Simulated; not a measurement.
# S4Na6Au2, PBE: a self-consistent calculation at fixed positions

Program: an electronic-structure code (development build), plane waves with its own PAW datasets. The cell is strained, with displaced atoms. It was generated, and needn't be a real material.

## Input

Lengths are in Å, energies in eV and positions fractional. Keys for the starting density, mixing and convergence are left out.

```yaml
crystal:
  lattice:
    - [3.759439, 2.184049, 5.646807]
    - [-3.858939, 2.255757, 5.686654]
    - [0.012351, -4.453304, 5.672075]
  atoms:
    - { symbol: S, position: [0.135841, 0.138447, 0.139762] }
    - { symbol: S, position: [0.362936, 0.355574, 0.355247] }
    - { symbol: S, position: [0.855966, 0.855977, 0.868336] }
    - { symbol: S, position: [0.645421, 0.642332, 0.640022] }
    - { symbol: Na, position: [0.958833, 0.544849, 0.250195] }
    - { symbol: Na, position: [0.251025, 0.981298, 0.529236] }
    - { symbol: Na, position: [0.535079, 0.234208, 0.97693] }
    - { symbol: Na, position: [0.025811, 0.467735, 0.74668] }
    - { symbol: Na, position: [0.74152, 0.032479, 0.472025] }
    - { symbol: Na, position: [0.475354, 0.750347, 0.019656] }
    - { symbol: Au, position: [0.98804, 0.005037, 0.017149] }
    - { symbol: Au, position: [0.491146, 0.4954, 0.492483] }
kpoints:
  mp_grid: { grid: [3, 3, 3], shift: [0.0, 0.5, 0.0] }
magnetization:
  spin_polarized: false
scf:
  occupations: { method: fermi_dirac }
  lower_state_search: "off"
hamiltonian:
  pseudopotentials: { kind: paw }
  xc: pbe
basis:
  ecutwfc: 420
```

## Result

- Free energy: -38836.1150 eV per cell, -3236.3429 eV per atom (its zero depends on the PAW datasets)
- Energy extrapolated to zero smearing: -38836.1150 eV per cell
- Valence electrons: 116
- k-points at the start of the run: 14
- Spin: not polarised

Electrons near each atom are the smooth valence density's integral over a sphere (radii in Å: S 1.32, Na 1.40, Au 1.40). The spheres may overlap, only waves up to 11 Å⁻¹ are summed, and the values aren't ionic charges.

| Atom | Electrons |
|---|---|
| S 1 | 5.38 |
| S 2 | 5.39 |
| S 3 | 5.31 |
| S 4 | 5.27 |
| Na 5 | 8.27 |
| Na 6 | 8.25 |
| Na 7 | 8.27 |
| Na 8 | 8.27 |
| Na 9 | 8.28 |
| Na 10 | 8.28 |
| Au 11 | 17.93 |
| Au 12 | 17.87 |

Long-wave Fourier components of the smooth valence density, as the integral over the cell of the density times exp(-iG·r), in electrons:

| h k l | d, Å | Re | Im |
|---|---|---|---|
| 0 1 0 | 6.226 | 1.19 | -0.94 |
| 0 0 1 | 6.215 | 0.19 | -2.62 |
| 1 0 0 | 6.102 | -0.52 | 1.99 |
| 1 1 1 | 5.668 | 1.91 | -3.40 |
| 1 1 0 | 5.245 | 16.6 | 1.87 |
| 1 0 1 | 5.227 | 19.1 | 1.72 |
| 0 1 1 | 5.220 | 19.3 | -0.26 |
| 0 1 -1 | 3.873 | 24.9 | 1.74 |
| 1 0 -1 | 3.810 | 23.3 | 3.15 |
| 1 -1 0 | 3.808 | 23.4 | 0.64 |
| 1 2 1 | 3.598 | 22.3 | 1.87 |
| 1 1 2 | 3.588 | 22.5 | 0.50 |
| 2 1 1 | 3.552 | 22.7 | 2.43 |
| 1 1 -1 | 3.273 | -1.04 | 1.90 |

This state isn't known to be the ground state.
